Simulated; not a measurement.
# Mn2Sn4, PBEsol with spin-orbit coupling: a self-consistent calculation at fixed positions

Program: an electronic-structure code (development build), plane waves with its own PAW datasets. The cell matches entry 1538365 of the Crystallography Open Database, at 1.033 times its volume per atom.

## Input

Lengths are in Å, energies in eV and positions fractional. Keys for the starting density, mixing and convergence are left out.

```yaml
crystal:
  lattice:
    - [-3.35933702, 3.35933702, 2.7421612]
    - [3.35933702, -3.35933702, 2.7421612]
    - [3.35933702, 3.35933702, -2.7421612]
  atoms:
    - { symbol: Mn, position: [0.25, 0.25, 0.0], spin: 4.5, spin_axis: [-0.61077, -0.79001, -0.05334] }
    - { symbol: Mn, position: [0.75, 0.75, 0.0], spin: 4.5, spin_axis: [-0.61077, -0.79001, -0.05334] }
    - { symbol: Sn, position: [0.659, 0.159, 0.818] }
    - { symbol: Sn, position: [0.159, 0.341, 0.5] }
    - { symbol: Sn, position: [0.341, 0.841, 0.182] }
    - { symbol: Sn, position: [0.841, 0.659, 0.5] }
kpoints:
  mp_grid: { grid: [4, 4, 4], shift: [0.5, 0.5, 0.5] }
magnetization:
  noncollinear: true
  spin_orbit: true
scf:
  occupations: { method: methfessel_paxton, width: 0.107 }
hamiltonian:
  pseudopotentials: { kind: paw_fr }
  xc: pbesol
basis:
  ecutwfc: 420
```

## Result

- Free energy: -31545.0744 eV per cell, -5257.5124 eV per atom (its zero depends on the PAW datasets)
- Energy extrapolated to zero smearing: -31545.0725 eV per cell
- Valence electrons: 86
- k-points at the start of the run: 32
- Spin: spinor wavefunctions
- Total spin moment of the cell: about (-2.2, -4.3, -0.1) μB

Electrons near each atom are the smooth valence density's integral over a sphere (radii in Å: Mn 1.40, Sn 1.40). The spheres may overlap, only waves up to 11 Å⁻¹ are summed, and the values aren't ionic charges. The spin moments are the program's own, under a smooth weight round each atom that overlaps its neighbours', so an atom can show some of a neighbour's spin and they needn't add up to the total.

| Atom | Electrons | Spin moment (x, y, z), μB |
|---|---|---|
| Mn 1 | 14.36 | -1.16, -2.21, -0.03 |
| Mn 2 | 14.36 | -1.16, -2.21, -0.03 |
| Sn 3 | 12.25 | 0.03, 0.06, 0.00 |
| Sn 4 | 12.25 | 0.03, 0.06, 0.00 |
| Sn 5 | 12.25 | 0.03, 0.06, 0.00 |
| Sn 6 | 12.25 | 0.03, 0.06, 0.00 |

Long-wave Fourier components of the smooth valence density, as its integral over the cell times exp(-iG·r), in electrons:

| h k l | d, Å | Re | Im |
|---|---|---|---|
| 0 0 1 | 4.751 | 12.8 | 0.00 |
| 1 -1 0 | 4.751 | 12.8 | 0.00 |
| 1 -1 1 | 3.359 | 7.47 | 0.00 |
| 1 -1 -1 | 3.359 | 7.47 | 0.00 |
| 1 1 -1 | 2.742 | 10.5 | 0.00 |
| 1 0 1 | 2.635 | -22.0 | 0.00 |
| 0 1 1 | 2.635 | 22.0 | 0.00 |
| 0 1 -2 | 2.635 | -22.0 | 0.00 |
| 1 0 -2 | 2.635 | 22.0 | 0.00 |
| 1 -2 0 | 2.635 | -22.0 | 0.00 |
| 1 -2 1 | 2.635 | 22.0 | 0.00 |
| 2 -1 0 | 2.635 | 22.0 | 0.00 |
| 2 -1 -1 | 2.635 | -22.0 | 0.00 |
| 0 0 2 | 2.375 | 21.9 | 0.00 |

A later search on this cell and these settings reached a state 3.6 meV per atom lower, so the state above isn't the ground state.
